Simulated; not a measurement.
# Bi2Cl4Cu2Se2, PBE: a self-consistent calculation at fixed positions

Program: an electronic-structure code (development build), plane waves with its own PAW datasets. The cell is a known structure type with other elements put in, then strained and with its atoms displaced. It was generated, and needn't be a real material.

## Input

Lengths are in Å, energies in eV and positions fractional. Keys for the starting density, mixing and convergence are left out.

```yaml
crystal:
  lattice:
    - [4.131067, -0.031638, -0.040691]
    - [2.116494, -6.346525, 0.102634]
    - [0.088139, 0.165378, -9.109888]
  atoms:
    - { symbol: Bi, position: [0.321469, 0.383584, 0.746078] }
    - { symbol: Bi, position: [0.740694, 0.5637, 0.248816] }
    - { symbol: Cl, position: [0.33316, 0.302709, 0.424939] }
    - { symbol: Cl, position: [0.716036, 0.712326, 0.950546] }
    - { symbol: Cl, position: [0.703388, 0.724842, 0.59052] }
    - { symbol: Cl, position: [0.384628, 0.282918, 0.051878] }
    - { symbol: Cu, position: [0.927778, 0.021963, 0.504153] }
    - { symbol: Cu, position: [0.959377, 0.004593, 0.004737] }
    - { symbol: Se, position: [0.934345, 0.131558, 0.748313] }
    - { symbol: Se, position: [0.022338, 0.887645, 0.253337] }
kpoints:
  mp_grid: { grid: [5, 3, 2], shift: [0.0, 0.5, 0.5] }
magnetization:
  spin_polarized: false
scf:
  occupations: { method: fermi_dirac }
  lower_state_search: "off"
hamiltonian:
  pseudopotentials: { kind: paw }
  xc: pbe
basis:
  ecutwfc: 420
```

## Result

- Free energy: -53304.1690 eV per cell, -5330.4169 eV per atom (its zero depends on the PAW datasets)
- Energy extrapolated to zero smearing: -53304.1597 eV per cell
- Valence electrons: 128
- k-points at the start of the run: 15
- Spin: not polarised

Electrons near each atom are the smooth valence density's integral over a sphere (radii in Å: Bi 1.40, Cl 1.28, Cu 1.40, Se 1.40). The spheres may overlap, only waves up to 11 Å⁻¹ are summed, and the values aren't ionic charges.

| Atom | Electrons |
|---|---|
| Bi 1 | 12.67 |
| Bi 2 | 12.52 |
| Cl 3 | 6.16 |
| Cl 4 | 6.17 |
| Cl 5 | 6.15 |
| Cl 6 | 6.18 |
| Cu 7 | 18.39 |
| Cu 8 | 18.32 |
| Se 9 | 15.22 |
| Se 10 | 15.02 |

Long-wave Fourier components of the smooth valence density, as its integral over the cell times exp(-iG·r), in electrons:

| h k l | d, Å | Re | Im |
|---|---|---|---|
| 0 0 1 | 9.104 | 0.33 | 0.40 |
| 0 1 0 | 6.327 | 29.7 | -7.31 |
| 0 1 -1 | 5.290 | -22.8 | 0.95 |
| 0 1 1 | 5.106 | 22.5 | 3.08 |
| 0 0 2 | 4.552 | -1.13 | -2.97 |
| 1 1 0 | 3.945 | 33.1 | 14.0 |
| 1 0 0 | 3.908 | 40.9 | 17.2 |
| 0 1 -2 | 3.763 | 25.5 | 2.21 |
| 1 0 1 | 3.631 | 4.54 | -4.81 |
| 0 1 2 | 3.630 | 27.8 | -1.16 |
| 1 1 1 | 3.630 | -1.73 | -1.25 |
| 1 1 -1 | 3.610 | 2.05 | -1.24 |
| 1 0 -1 | 3.552 | -4.80 | 1.81 |
| 0 2 0 | 3.163 | 23.2 | -1.80 |

This state isn't known to be the ground state.
